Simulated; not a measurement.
# NiBi3N, a composed functional: a self-consistent calculation at fixed positions

Program: an electronic-structure code (development build), plane waves with its own PAW datasets. The cell is a known structure type with other elements put in, at an estimated volume. It was generated, and needn't be a real material.

## Input

Lengths are in Å, energies in eV and positions fractional. Keys for the starting density, mixing and convergence are left out.

```yaml
crystal:
  lattice:
    - [4.91226242, 0.0, 0.0]
    - [0.0, 4.91226242, 0.0]
    - [0.0, 0.0, 4.91226242]
  atoms:
    - { symbol: Ni, position: [0.0, 0.0, 0.0], spin: 2.0 }
    - { symbol: Bi, position: [0.0, 0.5, 0.5] }
    - { symbol: Bi, position: [0.5, 0.0, 0.5] }
    - { symbol: Bi, position: [0.5, 0.5, 0.0] }
    - { symbol: "N", position: [0.5, 0.5, 0.5] }
kpoints:
  mp_grid: { grid: [4, 4, 4], shift: [0, 0, 0] }
magnetization:
  spin_polarized: true
scf:
  occupations: { method: gaussian, width: 0.0121 }
hamiltonian:
  pseudopotentials: { kind: paw }
  xc: { preset: r2scan0, exx: 0.077 }
basis:
  ecutwfc: 500
```

## Result

- Free energy: -43455.0693 eV per cell, -8691.0139 eV per atom (its zero depends on the PAW datasets)
- Energy extrapolated to zero smearing: -43455.0692 eV per cell
- Valence electrons: 68
- k-points at the start of the run: 10
- Spin: collinear
- Total spin moment of the cell: about 1.1 μB

Electrons near each atom are the smooth valence density's integral over a sphere (radii in Å: Ni 1.38, Bi 1.40, N 1.02). The spheres may overlap, only waves up to 11 Å⁻¹ are summed, and the values aren't ionic charges. The spin moments are the program's own, from other spheres that don't overlap.

| Atom | Electrons | Spin moment, μB |
|---|---|---|
| Ni 1 | 16.84 | 1.16 |
| Bi 2 | 12.70 | 0.00 |
| Bi 3 | 12.70 | 0.00 |
| Bi 4 | 12.70 | 0.00 |
| N 5 | 4.81 | -0.01 |

Long-wave Fourier components of the smooth valence density, as its integral over the cell times exp(-iG·r), in electrons:

| h k l | d, Å | Re | Im |
|---|---|---|---|
| 0 0 1 | 4.912 | 0.21 | 0.00 |
| 0 1 0 | 4.912 | 0.21 | 0.00 |
| 1 0 0 | 4.912 | 0.21 | 0.00 |
| 0 1 1 | 3.474 | 9.20 | 0.00 |
| 0 1 -1 | 3.474 | 9.15 | 0.00 |
| 1 0 1 | 3.474 | 9.15 | 0.00 |
| 1 0 -1 | 3.474 | 9.20 | 0.00 |
| 1 1 0 | 3.474 | 9.15 | 0.00 |
| 1 -1 0 | 3.474 | 9.20 | 0.00 |
| 1 1 1 | 2.836 | 31.9 | 0.00 |
| 1 1 -1 | 2.836 | 31.9 | 0.00 |
| 1 -1 1 | 2.836 | 31.9 | 0.00 |
| 1 -1 -1 | 2.836 | 32.0 | 0.00 |
| 0 0 2 | 2.456 | 33.5 | 0.00 |

This state isn't known to be the ground state.
